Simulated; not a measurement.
# Cu2O6C2H4, PBE: a self-consistent calculation at fixed positions

Program: an electronic-structure code (development build), plane waves with its own PAW datasets. The cell is strained, with displaced atoms. It was generated, and needn't be a real material.

## Input

Lengths are in Å, energies in eV and positions fractional. Keys for the starting density, mixing and convergence are left out.

```yaml
crystal:
  lattice:
    - [3.176476, 0.043552, -0.05057]
    - [0.079401, 5.723217, -0.054241]
    - [-1.555685, -0.084602, 6.884831]
  atoms:
    - { symbol: Cu, position: [0.510613, 0.50319, 0.504161] }
    - { symbol: Cu, position: [0.495808, 0.004738, 0.504566] }
    - { symbol: O, position: [0.105288, 0.753841, 0.440604] }
    - { symbol: O, position: [0.887818, 0.254466, 0.550133] }
    - { symbol: O, position: [0.46822, 0.433442, 0.227785] }
    - { symbol: O, position: [0.595289, 0.938801, 0.77919] }
    - { symbol: O, position: [0.564714, 0.562863, 0.776658] }
    - { symbol: O, position: [0.423847, 0.04847, 0.226298] }
    - { symbol: C, position: [0.404415, 0.254593, 0.141667] }
    - { symbol: C, position: [0.571555, 0.750373, 0.843906] }
    - { symbol: H, position: [0.410554, 0.260666, 0.01211] }
    - { symbol: H, position: [0.610958, 0.752853, 0.997668] }
    - { symbol: H, position: [0.019817, 0.752832, 0.315844] }
    - { symbol: H, position: [0.932711, 0.25655, 0.687801] }
kpoints:
  mp_grid: { grid: [6, 3, 3], shift: [0.0, 0.0, 0.5] }
magnetization:
  spin_polarized: false
scf:
  occupations: { method: fermi_dirac }
  lower_state_search: "off"
hamiltonian:
  pseudopotentials: { kind: paw }
  xc: pbe
basis:
  ecutwfc: 420
```

## Result

- Free energy: -17213.2921 eV per cell, -1229.5209 eV per atom (its zero depends on the PAW datasets)
- Energy extrapolated to zero smearing: -17213.1840 eV per cell
- Valence electrons: 86
- k-points at the start of the run: 28
- Spin: not polarised

Electrons near each atom are the smooth valence density's integral over a sphere (radii in Å: Cu 1.40, O 0.95, C 1.06, H 0.66). The spheres may overlap, only waves up to 11 Å⁻¹ are summed, and the values aren't ionic charges.

| Atom | Electrons |
|---|---|
| Cu 1 | 19.48 |
| Cu 2 | 19.30 |
| O 3 | 5.99 |
| O 4 | 5.92 |
| O 5 | 6.11 |
| O 6 | 6.09 |
| O 7 | 6.15 |
| O 8 | 5.87 |
| C 9 | 5.92 |
| C 10 | 6.42 |
| H 11 | 1.13 |
| H 12 | 0.92 |
| H 13 | 1.40 |
| H 14 | 1.12 |

Long-wave Fourier components of the smooth valence density, as its integral over the cell times exp(-iG·r), in electrons:

| h k l | d, Å | Re | Im |
|---|---|---|---|
| 0 0 1 | 6.858 | -37.5 | 0.69 |
| 0 1 0 | 5.721 | 0.15 | 0.17 |
| 0 1 -1 | 4.433 | 7.57 | 0.45 |
| 0 1 1 | 4.354 | -7.24 | -0.03 |
| 0 0 2 | 3.429 | 19.2 | -0.88 |
| 1 0 -1 | 3.101 | 27.4 | 0.00 |
| 1 0 0 | 3.087 | -42.5 | 2.02 |
| 0 1 -2 | 2.965 | 12.4 | -1.12 |
| 0 1 2 | 2.918 | -12.6 | -0.76 |
| 0 2 0 | 2.860 | 26.1 | 0.00 |
| 1 1 -1 | 2.763 | -16.9 | 1.69 |
| 1 1 0 | 2.743 | 0.98 | -1.56 |
| 1 -1 -1 | 2.692 | 20.0 | 1.27 |
| 1 -1 0 | 2.691 | 0.26 | -1.99 |

This state isn't known to be the ground state.
